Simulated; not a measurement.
# W2Fe2O8, PBE +U: a self-consistent calculation at fixed positions

Program: an electronic-structure code (development build), plane waves with its own PAW datasets. The cell matches entry 1568792 of the Crystallography Open Database, at 0.974 times its volume per atom.

## Input

Lengths are in Å, energies in eV and positions fractional. Keys for the starting density, mixing and convergence are left out.

```yaml
crystal:
  lattice:
    - [4.88975351, 0.0, 0.0]
    - [0.0, 5.67417658, 0.0]
    - [-0.00734486, 0.0, 4.91012285]
  atoms:
    - { symbol: W, position: [0.0, 0.17719, 0.25] }
    - { symbol: W, position: [0.0, 0.82281, 0.75] }
    - { symbol: Fe, position: [0.5, 0.32171, 0.75] }
    - { symbol: Fe, position: [0.5, 0.67829, 0.25] }
    - { symbol: O, position: [0.1518, 0.1974, 0.8882] }
    - { symbol: O, position: [0.8482, 0.1974, 0.6118] }
    - { symbol: O, position: [0.8482, 0.8026, 0.1118] }
    - { symbol: O, position: [0.1518, 0.8026, 0.3882] }
    - { symbol: O, position: [0.22834, 0.28754, 0.29937] }
    - { symbol: O, position: [0.77166, 0.28754, 0.20063] }
    - { symbol: O, position: [0.77166, 0.71246, 0.70063] }
    - { symbol: O, position: [0.22834, 0.71246, 0.79937] }
kpoints:
  mp_grid: { grid: [4, 3, 4], shift: [0.5, 0.5, 0.5] }
magnetization:
  spin_polarized: true
scf:
  occupations: { method: fermi_dirac, width: 0.0143 }
hamiltonian:
  pseudopotentials: { kind: paw }
  xc: pbe
  hubbard:
    projectors: all-electron-ortho-atomic
    sites:
      - { species: W, l: d, u_eff: 3.91 }
      - { species: O, l: p, u_eff: 3.14 }
basis:
  ecutwfc: 420
```

## Result

- Free energy: -34195.6440 eV per cell, -2849.6370 eV per atom (its zero depends on the PAW datasets)
- Energy extrapolated to zero smearing: -34195.6434 eV per cell
- Valence electrons: 108
- k-points at the start of the run: 16
- Spin: collinear
- Total spin moment of the cell: about 8.0 μB

Electrons near each atom are the smooth valence density's integral over a sphere (radii in Å: W 1.40, Fe 1.40, O 0.95). The spheres may overlap, only waves up to 11 Å⁻¹ are summed, and the values aren't ionic charges. The spin moments are the program's own, from other spheres that don't overlap.

| Atom | Electrons | Spin moment, μB |
|---|---|---|
| W 1 | 18.43 | 0.00 |
| W 2 | 18.43 | 0.00 |
| Fe 3 | 15.23 | 3.13 |
| Fe 4 | 15.23 | 3.13 |
| O 5 | 5.84 | 0.16 |
| O 6 | 5.84 | 0.16 |
| O 7 | 5.84 | 0.16 |
| O 8 | 5.84 | 0.16 |
| O 9 | 7.01 | 0.02 |
| O 10 | 7.01 | 0.02 |
| O 11 | 7.01 | 0.02 |
| O 12 | 7.01 | 0.02 |

Long-wave Fourier components of the smooth valence density, as the integral over the cell of the density times exp(-iG·r), in electrons:

| h k l | d, Å | Re | Im |
|---|---|---|---|
| 0 1 0 | 5.674 | -0.34 | 0.00 |
| 1 0 0 | 4.890 | 9.10 | 0.00 |
| 0 1 1 | 3.713 | 0.60 | 0.00 |
| 0 1 -1 | 3.713 | -0.60 | 0.00 |
| 1 1 0 | 3.704 | 21.8 | 0.00 |
| 1 -1 0 | 3.704 | 21.8 | 0.00 |
| 1 1 -1 | 2.959 | 23.4 | 0.00 |
| 1 -1 -1 | 2.959 | -23.4 | 0.00 |
| 1 1 1 | 2.955 | -34.3 | 0.00 |
| 1 -1 1 | 2.955 | 34.3 | 0.00 |
| 0 2 0 | 2.837 | -51.4 | 0.00 |
| 0 2 1 | 2.457 | -11.9 | 0.00 |
| 0 2 -1 | 2.457 | 11.9 | 0.00 |
| 0 0 2 | 2.455 | -41.7 | 0.00 |

This state isn't known to be the ground state.
